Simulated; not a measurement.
# N2Ti2Br2, HSE06: a self-consistent calculation at fixed positions

Program: an electronic-structure code (development build), plane waves with its own PAW datasets. The cell is a known structure type with other elements put in, then strained and with its atoms displaced. It was generated, and needn't be a real material. It carries a charge of +2 e.

## Input

Lengths are in Å, energies in eV and positions fractional. Keys for the starting density, mixing and convergence are left out.

```yaml
crystal:
  lattice:
    - [3.693294, -0.024422, 0.082141]
    - [-0.021782, 3.269975, -0.01126]
    - [0.186646, -0.028687, 8.497286]
  atoms:
    - { symbol: "N", position: [0.018432, 0.002599, 0.975817] }
    - { symbol: "N", position: [0.502283, 0.523114, 0.02514] }
    - { symbol: Ti, position: [0.987599, 0.498814, 0.081273], spin: 1.0 }
    - { symbol: Ti, position: [0.52119, 0.027013, 0.920389], spin: -1.0 }
    - { symbol: Br, position: [0.006919, 0.037732, 0.30551] }
    - { symbol: Br, position: [0.510675, 0.503166, 0.69042] }
kpoints:
  mp_grid: { grid: [5, 6, 2], shift: [0, 0, 0] }
magnetization:
  spin_polarized: true
scf:
  occupations: { method: fermi_dirac, width: 0.0183 }
hamiltonian:
  pseudopotentials: { kind: paw }
  xc: hse06
total_charge: 2
basis:
  ecutwfc: 420
```

## Result

- Free energy: -11355.2719 eV per cell, -1892.5453 eV per atom (its zero depends on the PAW datasets)
- Energy extrapolated to zero smearing: -11355.2709 eV per cell
- Valence electrons: 46
- k-points at the start of the run: 32
- Spin: collinear
- Total spin moment of the cell: about 1.6 μB

Electrons near each atom are the smooth valence density's integral over a sphere (radii in Å: N 1.02, Ti 1.40, Br 1.40). The spheres may overlap, only waves up to 11 Å⁻¹ are summed, and the values aren't ionic charges. The spin moments are the program's own, from other spheres that don't overlap.

| Atom | Electrons | Spin moment, μB |
|---|---|---|
| N 1 | 5.19 | 0.22 |
| N 2 | 5.19 | 0.20 |
| Ti 3 | 12.17 | -0.03 |
| Ti 4 | 12.14 | -0.03 |
| Br 5 | 5.76 | 0.48 |
| Br 6 | 5.72 | 0.33 |

Long-wave Fourier components of the smooth valence density, as the integral over the cell of the density times exp(-iG·r), in electrons:

| h k l | d, Å | Re | Im |
|---|---|---|---|
| 0 0 1 | 8.491 | 24.3 | -0.18 |
| 0 0 2 | 4.245 | 11.0 | -0.32 |
| 1 0 0 | 3.690 | 0.06 | 1.39 |
| 1 0 1 | 3.441 | -0.42 | -11.7 |
| 1 0 -1 | 3.331 | 0.50 | 13.4 |
| 0 1 0 | 3.270 | -0.19 | -1.58 |
| 0 1 -1 | 3.058 | 0.11 | -3.33 |
| 0 1 1 | 3.045 | 0.04 | 2.30 |
| 1 0 2 | 2.848 | -0.20 | -6.07 |
| 0 0 3 | 2.830 | 10.9 | 0.11 |
| 1 0 -2 | 2.726 | -0.23 | 6.81 |
| 0 1 -2 | 2.599 | -1.21 | -14.8 |
| 0 1 2 | 2.583 | 1.38 | 14.9 |
| 1 -1 0 | 2.463 | -2.75 | -0.29 |

This state isn't known to be the ground state. A hybrid can settle in a wrong state on a partly filled d or f shell, so these values are doubtful.
